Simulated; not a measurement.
# Al2As2, a composed functional: a self-consistent calculation at fixed positions

Program: an electronic-structure code (development build), plane waves with its own PAW datasets. The cell is disordered. It was generated, and needn't be a real material.

## Input

Lengths are in Å, energies in eV and positions fractional. Keys for the starting density, mixing and convergence are left out.

```yaml
crystal:
  lattice:
    - [4.531198, -0.349564, -0.01034]
    - [0.999253, 3.80965, 0.589777]
    - [0.480854, -0.3953, 5.681003]
  atoms:
    - { symbol: Al, position: [0.624317, 0.123604, 0.51944] }
    - { symbol: Al, position: [0.01378, 0.15364, 0.994589] }
    - { symbol: As, position: [0.091751, 0.580673, 0.366424] }
    - { symbol: As, position: [0.472442, 0.597022, 0.890225] }
kpoints:
  mp_grid: { grid: [4, 5, 3], shift: [0.5, 0.5, 0.0] }
magnetization:
  spin_polarized: false
scf:
  occupations: { method: fermi_dirac }
  lower_state_search: "off"
hamiltonian:
  pseudopotentials: { kind: paw }
  xc:
    exchange: { pbe: { weight: 1.0, kappa: 0.558, mu: 0.2107 } }
    correlation: pbesol
basis:
  ecutwfc: 420
```

## Result

- Free energy: -10778.0815 eV per cell, -2694.5204 eV per atom (its zero depends on the PAW datasets)
- Energy extrapolated to zero smearing: -10778.0396 eV per cell
- Valence electrons: 36
- k-points at the start of the run: 30
- Spin: not polarised

Electrons near each atom are the smooth valence density's integral over a sphere (radii in Å: Al 1.40, As 1.40). The spheres may overlap, only waves up to 11 Å⁻¹ are summed, and the values aren't ionic charges.

| Atom | Electrons |
|---|---|
| Al 1 | 1.66 |
| Al 2 | 1.68 |
| As 3 | 13.76 |
| As 4 | 13.79 |

Long-wave Fourier components of the smooth valence density, as its integral over the cell times exp(-iG·r), in electrons:

| h k l | d, Å | Re | Im |
|---|---|---|---|
| 0 0 1 | 5.671 | 1.37 | -1.14 |
| 1 0 0 | 4.462 | -1.42 | -7.99 |
| 0 1 0 | 3.905 | -18.4 | 10.7 |
| 1 0 1 | 3.633 | -16.7 | -12.2 |
| 1 0 -1 | 3.393 | -9.84 | 15.6 |
| 0 1 1 | 3.358 | -0.58 | 2.63 |
| 1 1 0 | 3.220 | 4.86 | 4.88 |
| 0 1 -1 | 3.091 | -0.58 | -0.24 |
| 1 1 1 | 2.962 | 19.3 | -0.68 |
| 0 0 2 | 2.836 | 1.42 | 19.0 |
| 1 -1 0 | 2.720 | -2.75 | 7.38 |
| 1 1 -1 | 2.662 | 0.94 | -17.3 |
| 1 0 2 | 2.473 | 3.84 | -0.84 |
| 1 -1 -1 | 2.470 | 14.0 | -5.94 |

This state isn't known to be the ground state.
